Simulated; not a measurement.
# Na5ReO6, a composed functional: a self-consistent calculation at fixed positions

Program: an electronic-structure code (development build), plane waves with its own PAW datasets. The cell is disordered. It was generated, and needn't be a real material.

## Input

Lengths are in Å, energies in eV and positions fractional. Keys for the starting density, mixing and convergence are left out.

```yaml
crystal:
  lattice:
    - [4.761591, 0.661715, -0.128328]
    - [-0.135117, 5.279852, 0.02703]
    - [-0.838123, -0.864357, 5.18136]
  atoms:
    - { symbol: Na, position: [0.411559, 0.393108, 0.032684] }
    - { symbol: Na, position: [0.462174, 0.899931, 0.12069] }
    - { symbol: Na, position: [0.827806, 0.069985, 0.879904] }
    - { symbol: Na, position: [0.84586, 0.566575, 0.865166] }
    - { symbol: Na, position: [0.11368, 0.686832, 0.357173] }
    - { symbol: Re, position: [0.327313, 0.243581, 0.489673] }
    - { symbol: O, position: [0.159728, 0.798761, 0.779512] }
    - { symbol: O, position: [0.093019, 0.021107, 0.614561] }
    - { symbol: O, position: [0.690413, 0.222895, 0.351404] }
    - { symbol: O, position: [0.921319, 0.398069, 0.496827] }
    - { symbol: O, position: [0.387873, 0.587985, 0.708283] }
    - { symbol: O, position: [0.429018, 0.925395, 0.676985] }
kpoints:
  mp_grid: { grid: [4, 4, 4], shift: [0.0, 0.0, 0.5] }
magnetization:
  spin_polarized: false
scf:
  occupations: { method: fermi_dirac }
  lower_state_search: "off"
hamiltonian:
  pseudopotentials: { kind: paw }
  xc: { exchange: r2scan, correlation: pbe }
basis:
  ecutwfc: 500
```

## Result

- Free energy: -21712.0012 eV per cell, -1809.3334 eV per atom (its zero depends on the PAW datasets)
- Energy extrapolated to zero smearing: -21711.9505 eV per cell
- Valence electrons: 96
- k-points at the start of the run: 32
- Spin: not polarised

Electrons near each atom are the smooth valence density's integral over a sphere (radii in Å: Na 1.40, Re 1.40, O 0.95). The spheres may overlap, only waves up to 11 Å⁻¹ are summed, and the values aren't ionic charges.

| Atom | Electrons |
|---|---|
| Na 1 | 8.76 |
| Na 2 | 8.75 |
| Na 3 | 8.77 |
| Na 4 | 8.72 |
| Na 5 | 8.97 |
| Re 6 | 14.19 |
| O 7 | 5.83 |
| O 8 | 5.83 |
| O 9 | 5.73 |
| O 10 | 5.74 |
| O 11 | 5.80 |
| O 12 | 5.80 |

Long-wave Fourier components of the smooth valence density, as the integral over the cell of the density times exp(-iG·r), in electrons:

| h k l | d, Å | Re | Im |
|---|---|---|---|
| 0 1 0 | 5.201 | 1.40 | -4.09 |
| 0 0 1 | 5.160 | -8.15 | 11.8 |
| 1 0 0 | 4.691 | -4.39 | -13.6 |
| 0 1 -1 | 3.937 | 6.20 | 7.22 |
| 1 0 -1 | 3.856 | -6.86 | 6.85 |
| 1 1 0 | 3.638 | 2.86 | 6.05 |
| 0 1 1 | 3.440 | -6.31 | 11.5 |
| 1 1 -1 | 3.383 | -4.34 | -4.43 |
| 1 -1 0 | 3.347 | -9.92 | -7.00 |
| 1 0 1 | 3.182 | -8.43 | 17.7 |
| 1 -1 -1 | 2.874 | 4.05 | -0.25 |
| 1 -1 1 | 2.747 | 2.27 | 13.5 |
| 1 1 1 | 2.683 | 10.1 | 7.30 |
| 0 2 0 | 2.600 | 2.42 | 0.86 |

This state isn't known to be the ground state.
